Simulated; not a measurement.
# P4Mo2, r2SCAN: a self-consistent calculation at fixed positions

Program: an electronic-structure code (development build), plane waves with its own PAW datasets. The cell is a known structure type with other elements put in, at an estimated volume. It was generated, and needn't be a real material.

## Input

Lengths are in Å, energies in eV and positions fractional. Keys for the starting density, mixing and convergence are left out.

```yaml
crystal:
  lattice:
    - [3.193445, 0.0, 0.0]
    - [1.596722, -5.630277, 0.0]
    - [0.0, 0.0, -5.018054]
  atoms:
    - { symbol: P, position: [0.4299, 0.1402, 0.8833] }
    - { symbol: P, position: [0.5701, 0.8598, 0.3833] }
    - { symbol: P, position: [0.298, 0.404, 0.1997] }
    - { symbol: P, position: [0.702, 0.596, 0.6997] }
    - { symbol: Mo, position: [0.09314, 0.81372, 0.0] }
    - { symbol: Mo, position: [0.90686, 0.18628, 0.5] }
kpoints:
  mp_grid: { grid: [6, 3, 4], shift: [0.5, 0.0, 0.5] }
magnetization:
  spin_polarized: false
scf:
  occupations: { method: fermi_dirac }
  lower_state_search: "off"
hamiltonian:
  pseudopotentials: { kind: paw }
  xc: r2scan
basis:
  ecutwfc: 500
```

## Result

- Free energy: -12975.1942 eV per cell, -2162.5324 eV per atom (its zero depends on the PAW datasets)
- Energy extrapolated to zero smearing: -12975.1745 eV per cell
- Valence electrons: 48
- k-points at the start of the run: 18
- Spin: not polarised

Electrons near each atom are the smooth valence density's integral over a sphere (radii in Å: P 1.39, Mo 1.40). The spheres may overlap, only waves up to 11 Å⁻¹ are summed, and the values aren't ionic charges.

| Atom | Electrons |
|---|---|
| P 1 | 5.01 |
| P 2 | 5.01 |
| P 3 | 4.84 |
| P 4 | 4.84 |
| Mo 5 | 12.89 |
| Mo 6 | 12.89 |

Long-wave Fourier components of the smooth valence density, as its integral over the cell times exp(-iG·r), in electrons:

| h k l | d, Å | Re | Im |
|---|---|---|---|
| 0 1 0 | 5.630 | 7.65 | 0.00 |
| 0 1 1 | 3.746 | -0.15 | 13.4 |
| 0 1 -1 | 3.746 | 0.15 | 13.4 |
| 1 0 0 | 3.072 | 8.84 | 0.00 |
| 1 1 0 | 3.072 | 8.84 | 0.00 |
| 0 2 0 | 2.815 | -9.52 | 0.00 |
| 1 0 1 | 2.620 | -1.52 | -8.87 |
| 1 0 -1 | 2.620 | 1.52 | -8.87 |
| 1 1 1 | 2.620 | 1.52 | 8.87 |
| 1 1 -1 | 2.620 | -1.52 | 8.87 |
| 0 0 2 | 2.509 | 10.8 | 0.83 |
| 0 2 1 | 2.455 | 3.15 | 7.66 |
| 0 2 -1 | 2.455 | -3.15 | 7.66 |
| 1 2 0 | 2.432 | -1.16 | 0.00 |

This state isn't known to be the ground state.
